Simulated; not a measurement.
# B3Os2YbSbO4, a composed functional: a self-consistent calculation at fixed positions

Program: an electronic-structure code (development build), plane waves with its own PAW datasets. The cell is a stack of two films. It was generated, and needn't be a real material.

## Input

Lengths are in Å, energies in eV and positions fractional. Keys for the starting density, mixing and convergence are left out.

```yaml
crystal:
  lattice:
    - [4.233311, 0.003364, -0.003009]
    - [0.003364, 4.170221, 0.026901]
    - [-0.006059, 0.054179, 8.27062]
  atoms:
    - { symbol: B, position: [0.715086, 0.747143, 0.361666] }
    - { symbol: B, position: [0.720128, 0.744567, 0.162136] }
    - { symbol: Os, position: [0.698254, 0.234826, 0.050854] }
    - { symbol: Os, position: [0.229784, 0.747024, 0.053438] }
    - { symbol: Yb, position: [0.202451, 0.261792, 0.267878] }
    - { symbol: Sb, position: [0.272455, 0.644605, 0.547656] }
    - { symbol: B, position: [0.267978, 0.128541, 0.800615] }
    - { symbol: O, position: [0.024682, 0.293524, 0.93654] }
    - { symbol: O, position: [0.102293, 0.899754, 0.691604] }
    - { symbol: O, position: [0.493304, 0.948473, 0.920473] }
    - { symbol: O, position: [0.412163, 0.355521, 0.699876] }
kpoints:
  mp_grid: { grid: [4, 4, 2], shift: [0.5, 0.5, 0.0] }
magnetization:
  spin_polarized: false
scf:
  occupations: { method: fermi_dirac, width: 0.0782 }
  lower_state_search: standard
hamiltonian:
  pseudopotentials: { kind: paw }
  xc: { exchange: r2scan, correlation: pbe }
basis:
  ecutwfc: 500
```

## Result

- Free energy: -45828.5268 eV per cell, -4166.2297 eV per atom (its zero depends on the PAW datasets)
- Energy extrapolated to zero smearing: -45828.4654 eV per cell
- Valence electrons: 104
- k-points at the start of the run: 16
- Spin: not polarised

Electrons near each atom are the smooth valence density's integral over a sphere (radii in Å: B 1.15, Os 1.40, Yb 1.40, Sb 1.40, O 0.95). The spheres may overlap, only waves up to 11 Å⁻¹ are summed, and the values aren't ionic charges.

| Atom | Electrons |
|---|---|
| B 1 | 2.61 |
| B 2 | 3.18 |
| Os 3 | 16.02 |
| Os 4 | 15.46 |
| Yb 5 | 22.33 |
| Sb 6 | 13.99 |
| B 7 | 4.50 |
| O 8 | 5.99 |
| O 9 | 6.00 |
| O 10 | 6.13 |
| O 11 | 6.03 |

Long-wave Fourier components of the smooth valence density, as its integral over the cell times exp(-iG·r), in electrons:

| h k l | d, Å | Re | Im |
|---|---|---|---|
| 0 0 1 | 8.270 | 19.2 | -13.8 |
| 1 0 0 | 4.233 | 0.50 | -34.5 |
| 0 1 0 | 4.170 | -1.75 | -12.0 |
| 0 0 2 | 4.135 | 4.11 | -13.6 |
| 1 0 -1 | 3.771 | 3.64 | 17.1 |
| 1 0 1 | 3.766 | -6.18 | 5.96 |
| 0 1 1 | 3.743 | -4.62 | -6.04 |
| 0 1 -1 | 3.704 | 23.8 | -11.9 |
| 1 1 0 | 2.973 | 4.41 | 3.42 |
| 1 -1 0 | 2.968 | -4.29 | 8.66 |
| 1 0 -2 | 2.960 | -2.04 | 9.40 |
| 1 0 2 | 2.956 | -9.58 | 13.0 |
| 0 1 2 | 2.955 | 7.08 | 24.3 |
| 0 1 -2 | 2.917 | -11.8 | 15.3 |

This state isn't known to be the ground state.
